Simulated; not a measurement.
# TmCu5, PBE: a self-consistent calculation at fixed positions

Program: an electronic-structure code (development build), plane waves with its own PAW datasets. The cell matches entry 1524138 of the Crystallography Open Database, at 1.044 times its volume per atom.

## Input

Lengths are in Å, energies in eV and positions fractional. Keys for the starting density, mixing and convergence are left out.

```yaml
crystal:
  lattice:
    - [0.0, 3.393407, 3.393407]
    - [3.393407, 0.0, 3.393407]
    - [3.393407, 3.393407, 0.0]
  atoms:
    - { symbol: Tm, position: [0.0, 0.0, 0.0] }
    - { symbol: Cu, position: [0.625, 0.625, 0.625] }
    - { symbol: Cu, position: [0.125, 0.625, 0.625] }
    - { symbol: Cu, position: [0.625, 0.625, 0.125] }
    - { symbol: Cu, position: [0.625, 0.125, 0.625] }
    - { symbol: Cu, position: [0.25, 0.25, 0.25] }
kpoints:
  mp_grid: { grid: [5, 5, 5], shift: [0.0, 0.0, 0.0] }
magnetization:
  spin_polarized: false
scf:
  occupations: { method: fermi_dirac }
  lower_state_search: "off"
hamiltonian:
  pseudopotentials: { kind: paw }
  xc: pbe
basis:
  ecutwfc: 420
```

## Result

- Free energy: -46037.6447 eV per cell, -7672.9408 eV per atom (its zero depends on the PAW datasets)
- Energy extrapolated to zero smearing: -46037.4501 eV per cell
- Valence electrons: 118
- k-points at the start of the run: 10
- Spin: not polarised

Electrons near each atom are the smooth valence density's integral over a sphere (radii in Å: Tm 1.40, Cu 1.40). The spheres may overlap, only waves up to 11 Å⁻¹ are summed, and the values aren't ionic charges.

| Atom | Electrons |
|---|---|
| Tm 1 | 21.19 |
| Cu 2 | 19.06 |
| Cu 3 | 19.06 |
| Cu 4 | 19.06 |
| Cu 5 | 19.06 |
| Cu 6 | 18.57 |

Long-wave Fourier components of the smooth valence density, as its integral over the cell times exp(-iG·r), in electrons:

| h k l | d, Å | Re | Im |
|---|---|---|---|
| 0 0 1 | 3.918 | -4.75 | 6.66 |
| 0 1 0 | 3.918 | -4.75 | 6.66 |
| 1 0 0 | 3.918 | -4.75 | 6.66 |
| 1 1 1 | 3.918 | -4.75 | -6.66 |
| 0 1 1 | 3.393 | 1.51 | 0.00 |
| 1 0 1 | 3.393 | 1.51 | 0.00 |
| 1 1 0 | 3.393 | 1.51 | 0.00 |
| 1 2 1 | 2.400 | 26.5 | 0.00 |
| 2 1 1 | 2.400 | 26.5 | 0.00 |
| 0 1 -1 | 2.400 | 26.5 | 0.00 |
| 1 0 -1 | 2.400 | 26.5 | 0.00 |
| 1 1 2 | 2.400 | 26.5 | 0.00 |
| 1 -1 0 | 2.400 | 26.5 | 0.00 |
| 0 1 2 | 2.046 | 28.2 | 27.8 |

This state isn't known to be the ground state.
